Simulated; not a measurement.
# TmHg, a composed functional: a self-consistent calculation at fixed positions

Program: an electronic-structure code (development build), plane waves with its own PAW datasets. The cell is a known structure type with other elements put in, at an estimated volume. It was generated, and needn't be a real material.

## Input

Lengths are in Å, energies in eV and positions fractional. Keys for the starting density, mixing and convergence are left out.

```yaml
crystal:
  lattice:
    - [3.640205, 0.0, 0.0]
    - [0.0, 3.640205, 0.0]
    - [0.0, 0.0, 3.640205]
  atoms:
    - { symbol: Tm, position: [0.5, 0.5, 0.5] }
    - { symbol: Hg, position: [0.0, 0.0, 0.0] }
kpoints:
  mp_grid: { grid: [5, 5, 5], shift: [0.0, 0.0, 0.0] }
magnetization:
  spin_polarized: false
scf:
  occupations: { method: fermi_dirac }
  lower_state_search: "off"
hamiltonian:
  pseudopotentials: { kind: paw }
  xc: { exchange: { rpbe: 0.5, rpw86: 0.5 }, correlation: lyp }
basis:
  ecutwfc: 420
```

## Result

- Free energy: -26788.9369 eV per cell, -13394.4685 eV per atom (its zero depends on the PAW datasets)
- Energy extrapolated to zero smearing: -26788.7593 eV per cell
- Valence electrons: 43
- k-points at the start of the run: 10
- Spin: not polarised

Electrons near each atom are the smooth valence density's integral over a sphere (radii in Å: Tm 1.40, Hg 1.40). The spheres may overlap, only waves up to 11 Å⁻¹ are summed, and the values aren't ionic charges.

| Atom | Electrons |
|---|---|
| Tm 1 | 20.87 |
| Hg 2 | 18.85 |

Long-wave Fourier components of the smooth valence density, as its integral over the cell times exp(-iG·r), in electrons:

| h k l | d, Å | Re | Im |
|---|---|---|---|
| 0 0 1 | 3.640 | -3.01 | 0.00 |
| 0 1 0 | 3.640 | -3.01 | 0.00 |
| 1 0 0 | 3.640 | -3.01 | 0.00 |
| 0 1 1 | 2.574 | 25.1 | 0.00 |
| 0 1 -1 | 2.574 | 25.1 | 0.00 |
| 1 0 1 | 2.574 | 25.1 | 0.00 |
| 1 0 -1 | 2.574 | 25.1 | 0.00 |
| 1 1 0 | 2.574 | 25.1 | 0.00 |
| 1 -1 0 | 2.574 | 25.1 | 0.00 |
| 1 1 1 | 2.102 | -4.04 | 0.00 |
| 1 1 -1 | 2.102 | -4.04 | 0.00 |
| 1 -1 1 | 2.102 | -4.04 | 0.00 |
| 1 -1 -1 | 2.102 | -4.04 | 0.00 |
| 0 0 2 | 1.820 | 17.1 | 0.00 |

This state isn't known to be the ground state.
